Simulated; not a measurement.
# Si8Hg23Cu, a composed functional: a self-consistent calculation at fixed positions

Program: an electronic-structure code (development build), plane waves with its own PAW datasets. The cell is a crystal's, with a point defect. It was generated, and needn't be a real material.

## Input

Lengths are in Å, energies in eV and positions fractional. Keys for the starting density, mixing and convergence are left out.

```yaml
crystal:
  lattice:
    - [7.863759, 4.270518, 7.114679]
    - [-8.006414, 4.411436, 7.179944]
    - [0.025355, -4.584621, 3.72343]
  atoms:
    - { symbol: Si, position: [0.139524, 0.128496, 0.263645] }
    - { symbol: Si, position: [0.1305, 0.637717, 0.265153] }
    - { symbol: Si, position: [0.640225, 0.137062, 0.259059] }
    - { symbol: Si, position: [0.64204, 0.634635, 0.265283] }
    - { symbol: Si, position: [0.370561, 0.362424, 0.725043] }
    - { symbol: Si, position: [0.371251, 0.86756, 0.72236] }
    - { symbol: Si, position: [0.865404, 0.367661, 0.733865] }
    - { symbol: Si, position: [0.864717, 0.863134, 0.731315] }
    - { symbol: Hg, position: [0.395421, 0.123269, 0.802179] }
    - { symbol: Hg, position: [0.399721, 0.625131, 0.791682] }
    - { symbol: Hg, position: [0.900459, 0.117991, 0.795669] }
    - { symbol: Hg, position: [0.901675, 0.629114, 0.797072] }
    - { symbol: Hg, position: [0.397935, 0.398026, 0.246464] }
    - { symbol: Hg, position: [0.401557, 0.900526, 0.259165] }
    - { symbol: Hg, position: [0.895678, 0.397469, 0.246399] }
    - { symbol: Hg, position: [0.894386, 0.898355, 0.239089] }
    - { symbol: Hg, position: [0.128757, 0.399986, 0.813246] }
    - { symbol: Hg, position: [0.126277, 0.904753, 0.8012] }
    - { symbol: Hg, position: [0.627912, 0.395697, 0.78942] }
    - { symbol: Hg, position: [0.627095, 0.903633, 0.796237] }
    - { symbol: Hg, position: [0.107208, 0.378103, 0.216779] }
    - { symbol: Hg, position: [0.101162, 0.86839, 0.195482] }
    - { symbol: Hg, position: [0.606021, 0.378782, 0.21513] }
    - { symbol: Hg, position: [0.593648, 0.868037, 0.196281] }
    - { symbol: Hg, position: [0.372227, 0.100249, 0.204011] }
    - { symbol: Hg, position: [0.374947, 0.597931, 0.193241] }
    - { symbol: Cu, position: [0.870332, 0.101336, 0.208081] }
    - { symbol: Hg, position: [0.882862, 0.595147, 0.193269] }
    - { symbol: Hg, position: [0.09842, 0.096457, 0.748229] }
    - { symbol: Hg, position: [0.099578, 0.598425, 0.760998] }
    - { symbol: Hg, position: [0.59789, 0.101842, 0.743383] }
    - { symbol: Hg, position: [0.601774, 0.608151, 0.75059] }
kpoints:
  mp_grid: { grid: [2, 2, 3], shift: [0.5, 0.5, 0.0] }
magnetization:
  spin_polarized: false
scf:
  occupations: { method: fermi_dirac }
  lower_state_search: "off"
hamiltonian:
  pseudopotentials: { kind: paw }
  xc:
    exchange: { pbe: { weight: 1.0, kappa: 1.153, mu: 0.2336 } }
    correlation: lda
basis:
  ecutwfc: 420
```

## Result

- Free energy: -332490.6981 eV per cell, -10390.3343 eV per atom (its zero depends on the PAW datasets)
- Energy extrapolated to zero smearing: -332490.5001 eV per cell
- Valence electrons: 511
- k-points at the start of the run: 6
- Spin: not polarised

Electrons near each atom are the smooth valence density's integral over a sphere (radii in Å: Si 1.40, Hg 1.40, Cu 1.40). The spheres may overlap, only waves up to 11 Å⁻¹ are summed, and the values aren't ionic charges.

| Atom | Electrons |
|---|---|
| Si 1 | 2.94 |
| Si 2 | 2.97 |
| Si 3 | 2.91 |
| Si 4 | 2.95 |
| Si 5 | 2.94 |
| Si 6 | 2.96 |
| Si 7 | 2.91 |
| Si 8 | 2.95 |
| Hg 9 | 19.03 |
| Hg 10 | 19.04 |
| Hg 11 | 18.93 |
| Hg 12 | 19.11 |
| Hg 13 | 19.00 |
| Hg 14 | 19.19 |
| Hg 15 | 18.99 |
| Hg 16 | 18.84 |
| Hg 17 | 19.02 |
| Hg 18 | 19.15 |
| Hg 19 | 18.84 |
| Hg 20 | 19.04 |
| Hg 21 | 18.93 |
| Hg 22 | 19.03 |
| Hg 23 | 18.88 |
| Hg 24 | 19.16 |
| Hg 25 | 19.03 |
| Hg 26 | 19.01 |
| Cu 27 | 18.53 |
| Hg 28 | 19.09 |
| Hg 29 | 19.21 |
| Hg 30 | 19.11 |
| Hg 31 | 19.06 |
| Hg 32 | 18.95 |

Long-wave Fourier components of the smooth valence density, as its integral over the cell times exp(-iG·r), in electrons:

| h k l | d, Å | Re | Im |
|---|---|---|---|
| 0 1 0 | 11.564 | 0.07 | 1.72 |
| 1 0 0 | 11.358 | -0.61 | -1.10 |
| 1 1 0 | 8.284 | -1.80 | 1.06 |
| 1 -1 0 | 7.934 | -0.98 | -0.43 |
| 0 0 1 | 5.851 | 81.2 | -0.36 |
| 0 2 0 | 5.782 | 82.4 | 0.00 |
| 2 0 0 | 5.679 | 76.5 | 0.79 |
| 1 0 1 | 5.430 | 4.57 | -2.33 |
| 0 1 1 | 5.414 | -3.07 | 8.29 |
| 1 2 0 | 5.245 | 2.87 | -4.13 |
| 2 1 0 | 5.187 | 1.97 | 8.71 |
| 1 1 1 | 5.118 | -3.02 | 3.79 |
| 1 -2 0 | 5.065 | 3.99 | -0.56 |
| 0 1 -1 | 5.047 | 0.84 | 0.53 |

This state isn't known to be the ground state.
